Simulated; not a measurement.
# Rb3Br6Dy, r2SCAN: a self-consistent calculation at fixed positions

Program: an electronic-structure code (development build), plane waves with its own PAW datasets. The cell is a known structure type with other elements put in, then strained and with its atoms displaced. It was generated, and needn't be a real material.

## Input

Lengths are in Å, energies in eV and positions fractional. Keys for the starting density, mixing and convergence are left out.

```yaml
crystal:
  lattice:
    - [-0.086543, 5.444247, 5.614813]
    - [5.550445, -0.147078, 5.675347]
    - [5.447743, 5.402079, -0.044375]
  atoms:
    - { symbol: Rb, position: [0.229989, 0.263363, 0.268] }
    - { symbol: Rb, position: [0.750404, 0.740092, 0.746555] }
    - { symbol: Rb, position: [0.501282, 0.507532, 0.500979] }
    - { symbol: Br, position: [0.203214, 0.770841, 0.775] }
    - { symbol: Br, position: [0.770312, 0.238522, 0.777519] }
    - { symbol: Br, position: [0.775706, 0.245381, 0.21049] }
    - { symbol: Br, position: [0.233429, 0.781702, 0.237533] }
    - { symbol: Br, position: [0.731221, 0.783137, 0.247468] }
    - { symbol: Br, position: [0.27014, 0.204441, 0.744002] }
    - { symbol: Dy, position: [0.988962, 0.013896, 0.998331], spin: 5.0 }
kpoints:
  mp_grid: { grid: [3, 3, 3], shift: [0.0, 0.5, 0.0] }
magnetization:
  spin_polarized: true
scf:
  occupations: { method: fermi_dirac }
hamiltonian:
  pseudopotentials: { kind: paw }
  xc: r2scan
basis:
  ecutwfc: 500
```

## Result

- Free energy: -37227.5637 eV per cell, -3722.7564 eV per atom (its zero depends on the PAW datasets)
- Energy extrapolated to zero smearing: -37227.5629 eV per cell
- Valence electrons: 89
- k-points at the start of the run: 14
- Spin: collinear
- Total spin moment of the cell: about 5.0 μB

Electrons near each atom are the smooth valence density's integral over a sphere (radii in Å: Rb 1.40, Br 1.40, Dy 1.40). The spheres may overlap, only waves up to 11 Å⁻¹ are summed, and the values aren't ionic charges. The spin moments are the program's own, from other spheres that don't overlap.

| Atom | Electrons | Spin moment, μB |
|---|---|---|
| Rb 1 | 7.43 | 0.00 |
| Rb 2 | 7.43 | 0.00 |
| Rb 3 | 7.60 | 0.00 |
| Br 4 | 6.23 | 0.01 |
| Br 5 | 6.30 | 0.01 |
| Br 6 | 6.27 | 0.01 |
| Br 7 | 6.21 | 0.01 |
| Br 8 | 6.19 | 0.00 |
| Br 9 | 6.19 | 0.00 |
| Dy 10 | 18.09 | 4.88 |

Long-wave Fourier components of the smooth valence density, as its integral over the cell times exp(-iG·r), in electrons:

| h k l | d, Å | Re | Im |
|---|---|---|---|
| 0 1 0 | 6.549 | 14.6 | -1.14 |
| 1 0 0 | 6.456 | 13.6 | 1.43 |
| 0 0 1 | 6.387 | 12.9 | 0.29 |
| 1 1 1 | 6.319 | 14.7 | 0.29 |
| 1 1 0 | 5.667 | 21.2 | -2.44 |
| 0 1 1 | 5.540 | 21.3 | -1.35 |
| 1 0 1 | 5.494 | 21.3 | 3.14 |
| 0 1 -1 | 3.982 | 23.0 | -2.08 |
| 1 -1 0 | 3.969 | 22.6 | 1.58 |
| 1 2 1 | 3.966 | 23.1 | -4.56 |
| 1 0 -1 | 3.957 | 23.3 | 2.44 |
| 2 1 1 | 3.908 | 22.5 | 2.94 |
| 1 1 2 | 3.836 | 22.7 | 0.49 |
| 1 2 0 | 3.432 | 7.49 | -1.28 |

This state isn't known to be the ground state. An open f shell has many self-consistent states, and a run often ends in a higher one.
